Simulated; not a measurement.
# La2Se4Te2O2, LDA: a self-consistent calculation at fixed positions

Program: an electronic-structure code (development build), plane waves with its own PAW datasets. The cell is a slab in vacuum. It was generated, and needn't be a real material.

## Input

Lengths are in Å, energies in eV and positions fractional. Keys for the starting density, mixing and convergence are left out.

```yaml
crystal:
  lattice:
    - [4.145472, 0.0, 0.0]
    - [-0.084226, -9.128104, 0.0]
    - [0.0, 0.0, 15.974304]
  atoms:
    - { symbol: La, position: [0.981158, 0.804827, 0.166958] }
    - { symbol: La, position: [0.523524, 0.187746, 0.202326] }
    - { symbol: Se, position: [0.5067, 0.781813, 0.329806] }
    - { symbol: Se, position: [0.029268, 0.205615, 0.012987] }
    - { symbol: Se, position: [0.524446, 0.530928, 0.082152] }
    - { symbol: Se, position: [0.961795, 0.459315, 0.253155] }
    - { symbol: Te, position: [0.960862, 0.987086, 0.370724] }
    - { symbol: Te, position: [0.47738, 0.503085, 0.36107] }
    - { symbol: O, position: [0.46131, 0.923448, 0.10959] }
    - { symbol: O, position: [0.9771, 0.039304, 0.227025] }
kpoints:
  mp_grid: { grid: [4, 2, 1], shift: [0.0, 0.0, 0.0] }
magnetization:
  spin_polarized: false
scf:
  occupations: { method: fermi_dirac }
  lower_state_search: "off"
hamiltonian:
  pseudopotentials: { kind: paw }
  xc: lda
basis:
  ecutwfc: 420
```

## Result

- Free energy: -48451.2559 eV per cell, -4845.1256 eV per atom (its zero depends on the PAW datasets)
- Energy extrapolated to zero smearing: -48451.0643 eV per cell
- Valence electrons: 130
- k-points at the start of the run: 6
- Spin: not polarised

Electrons near each atom are the smooth valence density's integral over a sphere (radii in Å: La 1.40, Se 1.40, Te 1.40, O 0.95). The spheres may overlap, only waves up to 11 Å⁻¹ are summed, and the values aren't ionic charges.

| Atom | Electrons |
|---|---|
| La 1 | 8.14 |
| La 2 | 8.07 |
| Se 3 | 14.96 |
| Se 4 | 14.51 |
| Se 5 | 14.63 |
| Se 6 | 14.87 |
| Te 7 | 13.95 |
| Te 8 | 14.05 |
| O 9 | 5.45 |
| O 10 | 5.58 |

Long-wave Fourier components of the smooth valence density, as its integral over the cell times exp(-iG·r), in electrons:

| h k l | d, Å | Re | Im |
|---|---|---|---|
| 0 0 1 | 15.974 | 14.7 | -90.6 |
| 0 1 0 | 9.128 | -4.70 | 2.31 |
| 0 0 2 | 7.987 | -20.4 | 6.28 |
| 0 1 1 | 7.925 | 7.10 | -11.6 |
| 0 1 -1 | 7.925 | -13.3 | -20.7 |
| 0 1 2 | 6.011 | -5.89 | -9.29 |
| 0 1 -2 | 6.011 | 10.8 | -15.0 |
| 0 0 3 | 5.325 | 31.4 | -12.8 |
| 0 1 3 | 4.599 | 4.96 | -0.98 |
| 0 1 -3 | 4.599 | -14.7 | -0.45 |
| 0 2 0 | 4.564 | 22.8 | 2.64 |
| 0 2 1 | 4.388 | -2.99 | -32.8 |
| 0 2 -1 | 4.388 | -19.9 | 10.6 |
| 1 0 0 | 4.145 | -0.81 | 5.54 |

This state isn't known to be the ground state.
